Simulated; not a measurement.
# Sn4Lu4Au4, PBE: a self-consistent calculation at fixed positions

Program: an electronic-structure code (development build), plane waves with its own PAW datasets. The cell is strained, with displaced atoms. It was generated, and needn't be a real material.

## Input

Lengths are in Å, energies in eV and positions fractional. Keys for the starting density, mixing and convergence are left out.

```yaml
crystal:
  lattice:
    - [-6.556381, -0.039985, -0.002037]
    - [0.002037, 0.018826, 6.541455]
    - [3.317157, 6.596693, -3.250883]
  atoms:
    - { symbol: Sn, position: [0.998775, 0.98986, 0.996096] }
    - { symbol: Sn, position: [0.510503, 0.499338, 0.009301] }
    - { symbol: Sn, position: [0.748342, 0.256308, 0.501231] }
    - { symbol: Sn, position: [0.25357, 0.739935, 0.497199] }
    - { symbol: Lu, position: [0.748542, 0.741932, 0.498428] }
    - { symbol: Lu, position: [0.245723, 0.24866, 0.493237] }
    - { symbol: Lu, position: [0.999764, 0.494053, 0.991144] }
    - { symbol: Lu, position: [0.506201, 0.994451, 0.002493] }
    - { symbol: Au, position: [0.874191, 0.373815, 0.246107] }
    - { symbol: Au, position: [0.367498, 0.873638, 0.241731] }
    - { symbol: Au, position: [0.625375, 0.619253, 0.75535] }
    - { symbol: Au, position: [0.115736, 0.119639, 0.740246] }
kpoints:
  mp_grid: { grid: [3, 3, 3], shift: [0.5, 0.0, 0.5] }
magnetization:
  spin_polarized: false
scf:
  occupations: { method: fermi_dirac }
  lower_state_search: "off"
hamiltonian:
  pseudopotentials: { kind: paw }
  xc: pbe
basis:
  ecutwfc: 420
```

## Result

- Free energy: -135633.0031 eV per cell, -11302.7503 eV per atom (its zero depends on the PAW datasets)
- Energy extrapolated to zero smearing: -135632.9868 eV per cell
- Valence electrons: 232
- k-points at the start of the run: 14
- Spin: not polarised

Electrons near each atom are the smooth valence density's integral over a sphere (radii in Å: Sn 1.40, Lu 1.40, Au 1.40). The spheres may overlap, only waves up to 11 Å⁻¹ are summed, and the values aren't ionic charges.

| Atom | Electrons |
|---|---|
| Sn 1 | 12.36 |
| Sn 2 | 12.35 |
| Sn 3 | 12.35 |
| Sn 4 | 12.33 |
| Lu 5 | 22.91 |
| Lu 6 | 22.92 |
| Lu 7 | 22.94 |
| Lu 8 | 22.91 |
| Au 9 | 18.11 |
| Au 10 | 18.08 |
| Au 11 | 18.11 |
| Au 12 | 18.05 |

Long-wave Fourier components of the smooth valence density, as the integral over the cell of the density times exp(-iG·r), in electrons:

| h k l | d, Å | Re | Im |
|---|---|---|---|
| 0 0 1 | 6.586 | 0.80 | -0.83 |
| 1 0 -1 | 5.898 | 0.75 | -0.24 |
| 0 1 0 | 5.872 | -2.21 | 0.59 |
| 0 1 -1 | 5.845 | 1.70 | 2.67 |
| 1 0 0 | 5.841 | 1.25 | 2.01 |
| 1 -1 0 | 4.632 | 0.05 | 0.05 |
| 1 1 -1 | 4.629 | 0.00 | -0.18 |
| 1 -1 -1 | 3.811 | -39.4 | -52.8 |
| 1 1 -2 | 3.795 | -38.0 | 57.3 |
| 1 1 0 | 3.779 | -35.5 | -57.7 |
| 1 -1 1 | 3.766 | -39.9 | 54.3 |
| 1 0 -2 | 3.669 | -0.44 | -1.67 |
| 0 1 1 | 3.655 | 0.78 | 1.11 |
| 0 1 -2 | 3.636 | -1.12 | 4.12 |

This state isn't known to be the ground state.
